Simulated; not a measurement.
# Ca2Ag2Se2F2, r2SCAN: a self-consistent calculation at fixed positions

Program: an electronic-structure code (development build), plane waves with its own PAW datasets. The cell is a known structure type with other elements put in, at an estimated volume. It was generated, and needn't be a real material.

## Input

Lengths are in Å, energies in eV and positions fractional. Keys for the starting density, mixing and convergence are left out.

```yaml
crystal:
  lattice:
    - [3.998481, 0.0, 0.0]
    - [0.0, 3.998481, 0.0]
    - [0.0, 0.0, 8.872606]
  atoms:
    - { symbol: Ca, position: [0.25, 0.25, 0.34758] }
    - { symbol: Ca, position: [0.75, 0.75, 0.65242] }
    - { symbol: Ag, position: [0.75, 0.25, 0.0] }
    - { symbol: Ag, position: [0.25, 0.75, 0.0] }
    - { symbol: Se, position: [0.75, 0.75, 0.1968] }
    - { symbol: Se, position: [0.25, 0.25, 0.8032] }
    - { symbol: F, position: [0.75, 0.25, 0.5] }
    - { symbol: F, position: [0.25, 0.75, 0.5] }
kpoints:
  mp_grid: { grid: [5, 5, 2], shift: [0.5, 0.5, 0.5] }
magnetization:
  spin_polarized: false
scf:
  occupations: { method: fermi_dirac }
  lower_state_search: "off"
hamiltonian:
  pseudopotentials: { kind: paw }
  xc: r2scan
basis:
  ecutwfc: 500
```

## Result

- Free energy: -31438.5075 eV per cell, -3929.8134 eV per atom (its zero depends on the PAW datasets)
- Energy extrapolated to zero smearing: -31438.5075 eV per cell
- Valence electrons: 104
- k-points at the start of the run: 6
- Spin: not polarised

Electrons near each atom are the smooth valence density's integral over a sphere (radii in Å: Ca 1.40, Ag 1.40, Se 1.40, F 0.96). The spheres may overlap, only waves up to 11 Å⁻¹ are summed, and the values aren't ionic charges.

| Atom | Electrons |
|---|---|
| Ca 1 | 8.36 |
| Ca 2 | 8.36 |
| Ag 3 | 18.24 |
| Ag 4 | 18.24 |
| Se 5 | 15.20 |
| Se 6 | 15.20 |
| F 7 | 6.75 |
| F 8 | 6.75 |

Long-wave Fourier components of the smooth valence density, as its integral over the cell times exp(-iG·r), in electrons:

| h k l | d, Å | Re | Im |
|---|---|---|---|
| 0 0 1 | 8.873 | 21.9 | 0.00 |
| 0 0 2 | 4.436 | 18.0 | 0.00 |
| 0 1 1 | 3.645 | 12.6 | 0.00 |
| 0 1 -1 | 3.645 | -12.6 | 0.00 |
| 1 0 1 | 3.645 | 12.6 | 0.00 |
| 1 0 -1 | 3.645 | -12.6 | 0.00 |
| 0 1 2 | 2.970 | 23.8 | 0.00 |
| 0 1 -2 | 2.970 | -23.8 | 0.00 |
| 1 0 2 | 2.970 | 23.8 | 0.00 |
| 1 0 -2 | 2.970 | -23.8 | 0.00 |
| 0 0 3 | 2.958 | 6.49 | 0.00 |
| 1 1 0 | 2.827 | 3.41 | 0.00 |
| 1 -1 0 | 2.827 | -3.41 | 0.00 |
| 1 1 1 | 2.694 | 12.1 | 0.00 |

This state isn't known to be the ground state.
